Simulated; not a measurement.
# TeICd, r2SCAN: a self-consistent calculation at fixed positions

Program: an electronic-structure code (development build), plane waves with its own PAW datasets. The cell is a known structure type with other elements put in, then strained and with its atoms displaced. It was generated, and needn't be a real material.

## Input

Lengths are in Å, energies in eV and positions fractional. Keys for the starting density, mixing and convergence are left out.

```yaml
crystal:
  lattice:
    - [4.237869, 0.030603, 0.059313]
    - [-2.092432, 3.705659, 0.081147]
    - [0.093282, 0.20122, 7.099021]
  atoms:
    - { symbol: Te, position: [0.685674, 0.338861, 0.420642] }
    - { symbol: I, position: [0.350637, 0.671429, 0.723778] }
    - { symbol: Cd, position: [0.971641, 0.014428, 0.001317] }
kpoints:
  mp_grid: { grid: [5, 5, 3], shift: [0.0, 0.0, 0.5] }
magnetization:
  spin_polarized: false
scf:
  occupations: { method: fermi_dirac }
  lower_state_search: "off"
hamiltonian:
  pseudopotentials: { kind: paw }
  xc: r2scan
basis:
  ecutwfc: 500
```

## Result

- Free energy: -22789.9156 eV per cell, -7596.6385 eV per atom (its zero depends on the PAW datasets)
- Energy extrapolated to zero smearing: -22789.8641 eV per cell
- Valence electrons: 53
- k-points at the start of the run: 38
- Spin: not polarised

Electrons near each atom are the smooth valence density's integral over a sphere (radii in Å: Te 1.40, I 1.40, Cd 1.40). The spheres may overlap, only waves up to 11 Å⁻¹ are summed, and the values aren't ionic charges.

| Atom | Electrons |
|---|---|
| Te 1 | 13.89 |
| I 2 | 15.02 |
| Cd 3 | 18.46 |

Long-wave Fourier components of the smooth valence density, as its integral over the cell times exp(-iG·r), in electrons:

| h k l | d, Å | Re | Im |
|---|---|---|---|
| 0 0 1 | 7.088 | 3.26 | 7.98 |
| 0 1 0 | 3.716 | 3.65 | -0.29 |
| 1 0 0 | 3.702 | 3.62 | 3.23 |
| 1 -1 0 | 3.660 | 3.24 | 5.64 |
| 0 0 2 | 3.544 | 9.63 | 5.13 |
| 0 1 1 | 3.372 | 6.17 | 2.08 |
| 1 0 1 | 3.353 | 32.0 | -8.84 |
| 1 -1 -1 | 3.259 | 32.9 | 11.3 |
| 1 -1 1 | 3.245 | 5.88 | 7.45 |
| 0 1 -1 | 3.216 | 32.7 | 7.17 |
| 1 0 -1 | 3.213 | 5.36 | 0.36 |
| 0 1 2 | 2.642 | 22.2 | -14.9 |
| 1 0 2 | 2.629 | 6.69 | 11.9 |
| 1 -1 -2 | 2.553 | 4.49 | -5.00 |

This state isn't known to be the ground state.
